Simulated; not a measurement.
# DyIrAl4Si2, PBE +U: a self-consistent calculation at fixed positions

Program: an electronic-structure code (development build), plane waves with its own PAW datasets. The cell is a known structure type with other elements put in, at an estimated volume. It was generated, and needn't be a real material.

## Input

Lengths are in Å, energies in eV and positions fractional. Keys for the starting density, mixing and convergence are left out.

```yaml
crystal:
  lattice:
    - [4.10809733, 0.0, 0.0]
    - [0.0, 4.10809733, 0.0]
    - [0.0, 0.0, 8.09963187]
  atoms:
    - { symbol: Dy, position: [0.0, 0.0, 0.5], spin: 5.0 }
    - { symbol: Ir, position: [0.0, 0.0, 0.0], spin: 1.0 }
    - { symbol: Al, position: [0.0, 0.5, 0.167], spin: 0.0 }
    - { symbol: Al, position: [0.5, 0.0, 0.167], spin: 0.0 }
    - { symbol: Al, position: [0.0, 0.5, 0.833], spin: 0.0 }
    - { symbol: Al, position: [0.5, 0.0, 0.833], spin: 0.0 }
    - { symbol: Si, position: [0.5, 0.5, 0.3578], spin: 0.0 }
    - { symbol: Si, position: [0.5, 0.5, 0.6422], spin: 0.0 }
kpoints:
  mp_grid: { grid: [5, 5, 3], shift: [0.5, 0.5, 0.0] }
magnetization:
  spin_polarized: true
scf:
  occupations: { method: fermi_dirac }
hamiltonian:
  pseudopotentials: { kind: paw }
  xc: pbe
  hubbard:
    projectors: all-electron-ortho-atomic
    sites:
      - { species: Dy, l: f, u_eff: 6.58 }
      - { species: Ir, l: d, u_eff: 1.98 }
basis:
  ecutwfc: 420
```

## Result

- Free energy: -25964.4803 eV per cell, -3245.5600 eV per atom (its zero depends on the PAW datasets)
- Energy extrapolated to zero smearing: -25964.4250 eV per cell
- Valence electrons: 57
- k-points at the start of the run: 38 (the crystal's symmetry wasn't imposed)
- Spin: collinear
- Total spin moment of the cell: about 5.1 μB

Electrons near each atom are the smooth valence density's integral over a sphere (radii in Å: Dy 1.40, Ir 1.40, Al 1.40, Si 1.40). The spheres may overlap, only waves up to 11 Å⁻¹ are summed, and the values aren't ionic charges. The spin moments are the program's own, from other spheres that don't overlap.

| Atom | Electrons | Spin moment, μB |
|---|---|---|
| Dy 1 | 17.70 | 5.06 |
| Ir 2 | 16.57 | 0.00 |
| Al 3 | 2.46 | 0.00 |
| Al 4 | 2.46 | 0.00 |
| Al 5 | 2.46 | 0.00 |
| Al 6 | 2.46 | 0.00 |
| Si 7 | 3.62 | -0.01 |
| Si 8 | 3.62 | -0.01 |

Long-wave Fourier components of the smooth valence density, as its integral over the cell times exp(-iG·r), in electrons:

| h k l | d, Å | Re | Im |
|---|---|---|---|
| 0 0 1 | 8.100 | -2.03 | 0.00 |
| 0 1 0 | 4.108 | 23.7 | 0.00 |
| 1 0 0 | 4.108 | 23.7 | 0.00 |
| 0 0 2 | 4.050 | 24.3 | 0.00 |
| 0 1 1 | 3.664 | -0.06 | 0.00 |
| 0 1 -1 | 3.664 | -0.06 | 0.00 |
| 1 0 1 | 3.664 | -0.06 | 0.00 |
| 1 0 -1 | 3.664 | -0.06 | 0.00 |
| 1 1 0 | 2.905 | 22.0 | 0.00 |
| 1 -1 0 | 2.905 | 22.0 | 0.00 |
| 0 1 2 | 2.884 | 22.1 | 0.00 |
| 0 1 -2 | 2.884 | 22.1 | 0.00 |
| 1 0 2 | 2.884 | 22.1 | 0.00 |
| 1 0 -2 | 2.884 | 22.1 | 0.00 |

A later search on this cell and these settings reached a lower state, so the state above isn't the ground state. An open f shell has many self-consistent states, and a run often ends in a higher one.
